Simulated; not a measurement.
# Ba2Hg2Ge2S8, r2SCAN: a self-consistent calculation at fixed positions

Program: an electronic-structure code (development build), plane waves with its own PAW datasets. The cell is a known structure type with other elements put in, then strained and with its atoms displaced. It was generated, and needn't be a real material.

## Input

Lengths are in Å, energies in eV and positions fractional. Keys for the starting density, mixing and convergence are left out.

```yaml
crystal:
  lattice:
    - [-11.186505, -0.026839, -0.022513]
    - [-0.006469, -5.518269, 3.383476]
    - [0.019841, 5.47847, 3.317788]
  atoms:
    - { symbol: Ba, position: [0.994245, 0.979786, 0.010081] }
    - { symbol: Ba, position: [0.499894, 0.996767, 0.980882] }
    - { symbol: Hg, position: [0.744593, 0.603448, 0.258732] }
    - { symbol: Hg, position: [0.246996, 0.258063, 0.584985] }
    - { symbol: Ge, position: [0.757947, 0.256443, 0.696503] }
    - { symbol: Ge, position: [0.240487, 0.692167, 0.263781] }
    - { symbol: S, position: [0.417821, 0.913084, 0.494225] }
    - { symbol: S, position: [0.583061, 0.456221, 0.932166] }
    - { symbol: S, position: [0.081377, 0.902944, 0.441246] }
    - { symbol: S, position: [0.915274, 0.495947, 0.914014] }
    - { symbol: S, position: [0.753252, 0.871041, 0.683288] }
    - { symbol: S, position: [0.240825, 0.686061, 0.886347] }
    - { symbol: S, position: [0.756681, 0.181707, 0.298425] }
    - { symbol: S, position: [0.24827, 0.311218, 0.196162] }
kpoints:
  mp_grid: { grid: [2, 3, 3], shift: [0.5, 0.0, 0.5] }
magnetization:
  spin_polarized: false
scf:
  occupations: { method: fermi_dirac }
  lower_state_search: "off"
hamiltonian:
  pseudopotentials: { kind: paw }
  xc: r2scan
basis:
  ecutwfc: 500
```

## Result

- Free energy: -55449.7053 eV per cell, -3960.6932 eV per atom (its zero depends on the PAW datasets)
- Energy extrapolated to zero smearing: -55449.7053 eV per cell
- Valence electrons: 136
- k-points at the start of the run: 9
- Spin: not polarised

Electrons near each atom are the smooth valence density's integral over a sphere (radii in Å: Ba 1.40, Hg 1.40, Ge 1.40, S 1.32). The spheres may overlap, only waves up to 11 Å⁻¹ are summed, and the values aren't ionic charges.

| Atom | Electrons |
|---|---|
| Ba 1 | 7.31 |
| Ba 2 | 7.30 |
| Hg 3 | 18.51 |
| Hg 4 | 18.46 |
| Ge 5 | 12.81 |
| Ge 6 | 12.97 |
| S 7 | 5.19 |
| S 8 | 5.22 |
| S 9 | 5.31 |
| S 10 | 5.25 |
| S 11 | 5.26 |
| S 12 | 5.26 |
| S 13 | 5.25 |
| S 14 | 5.28 |

Long-wave Fourier components of the smooth valence density, as its integral over the cell times exp(-iG·r), in electrons:

| h k l | d, Å | Re | Im |
|---|---|---|---|
| 1 0 0 | 11.186 | 1.90 | 0.45 |
| 0 1 0 | 5.753 | -5.27 | -3.59 |
| 0 0 1 | 5.692 | -5.95 | -7.71 |
| 2 0 0 | 5.593 | -54.1 | -1.49 |
| 0 1 -1 | 5.498 | -33.5 | 0.56 |
| 1 -1 0 | 5.118 | -0.19 | -9.61 |
| 1 1 0 | 5.114 | -0.14 | -6.82 |
| 1 0 -1 | 5.085 | 1.62 | 12.5 |
| 1 0 1 | 5.061 | -2.16 | 9.49 |
| 1 1 -1 | 4.944 | 17.4 | 3.55 |
| 1 -1 1 | 4.925 | -18.7 | -6.55 |
| 2 -1 0 | 4.012 | 23.4 | -7.78 |
| 2 1 0 | 4.008 | 27.7 | 11.8 |
| 2 0 -1 | 4.001 | 30.7 | -10.7 |

This state isn't known to be the ground state.
